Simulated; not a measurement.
# Cl6HfSe4, r2SCAN: a self-consistent calculation at fixed positions

Program: an electronic-structure code (development build), plane waves with its own PAW datasets. The cell is a known structure type with other elements put in, then strained and with its atoms displaced. It was generated, and needn't be a real material.

## Input

Lengths are in Å, energies in eV and positions fractional. Keys for the starting density, mixing and convergence are left out.

```yaml
crystal:
  lattice:
    - [6.565828, -0.003599, -0.009524]
    - [0.603376, 6.612052, -0.006659]
    - [1.873269, 1.947429, 7.129286]
  atoms:
    - { symbol: Cl, position: [0.098212, 0.63857, 0.142061] }
    - { symbol: Cl, position: [0.90195, 0.362377, 0.895281] }
    - { symbol: Hf, position: [0.034622, 0.019195, 0.019734] }
    - { symbol: Cl, position: [0.186052, 0.049607, 0.696994] }
    - { symbol: Cl, position: [0.847682, 0.95909, 0.294049] }
    - { symbol: Cl, position: [0.271598, 0.149662, 0.099819] }
    - { symbol: Cl, position: [0.74526, 0.836851, 0.890224] }
    - { symbol: Se, position: [0.517191, 0.387349, 0.308325] }
    - { symbol: Se, position: [0.517413, 0.584033, 0.684037] }
    - { symbol: Se, position: [0.225965, 0.709066, 0.454047] }
    - { symbol: Se, position: [0.719692, 0.334762, 0.511799] }
kpoints:
  mp_grid: { grid: [3, 3, 3], shift: [0.5, 0.0, 0.0] }
magnetization:
  spin_polarized: false
scf:
  occupations: { method: gaussian, width: 0.0847 }
  lower_state_search: "off"
hamiltonian:
  pseudopotentials: { kind: paw }
  xc: r2scan
basis:
  ecutwfc: 500
```

## Result

- Free energy: -44153.6326 eV per cell, -4013.9666 eV per atom (its zero depends on the PAW datasets)
- Energy extrapolated to zero smearing: -44153.6326 eV per cell
- Valence electrons: 132
- k-points at the start of the run: 14
- Spin: not polarised

Electrons near each atom are the smooth valence density's integral over a sphere (radii in Å: Cl 1.28, Hf 1.40, Se 1.40). The spheres may overlap, only waves up to 11 Å⁻¹ are summed, and the values aren't ionic charges.

| Atom | Electrons |
|---|---|
| Cl 1 | 6.22 |
| Cl 2 | 6.26 |
| Hf 3 | 24.58 |
| Cl 4 | 6.26 |
| Cl 5 | 6.50 |
| Cl 6 | 6.44 |
| Cl 7 | 6.14 |
| Se 8 | 14.77 |
| Se 9 | 14.58 |
| Se 10 | 14.44 |
| Se 11 | 14.86 |

Long-wave Fourier components of the smooth valence density, as its integral over the cell times exp(-iG·r), in electrons:

| h k l | d, Å | Re | Im |
|---|---|---|---|
| 0 0 1 | 7.134 | -1.22 | -6.97 |
| 0 1 0 | 6.380 | -0.73 | -3.27 |
| 1 0 0 | 6.365 | 8.18 | -2.51 |
| 0 1 1 | 5.532 | 30.6 | -6.71 |
| 1 0 1 | 5.404 | 29.4 | -10.0 |
| 1 1 1 | 4.660 | 7.94 | -14.7 |
| 1 1 0 | 4.563 | 57.8 | -6.88 |
| 1 -1 0 | 4.452 | 24.4 | -14.7 |
| 1 0 -1 | 4.287 | 41.1 | -0.79 |
| 0 1 -1 | 4.235 | 41.5 | -0.58 |
| 1 -1 -1 | 3.816 | 41.2 | 2.48 |
| 1 -1 1 | 3.738 | 18.9 | 9.41 |
| 0 0 2 | 3.567 | 18.6 | -1.12 |
| 0 1 2 | 3.534 | 17.0 | -7.31 |

This state isn't known to be the ground state.
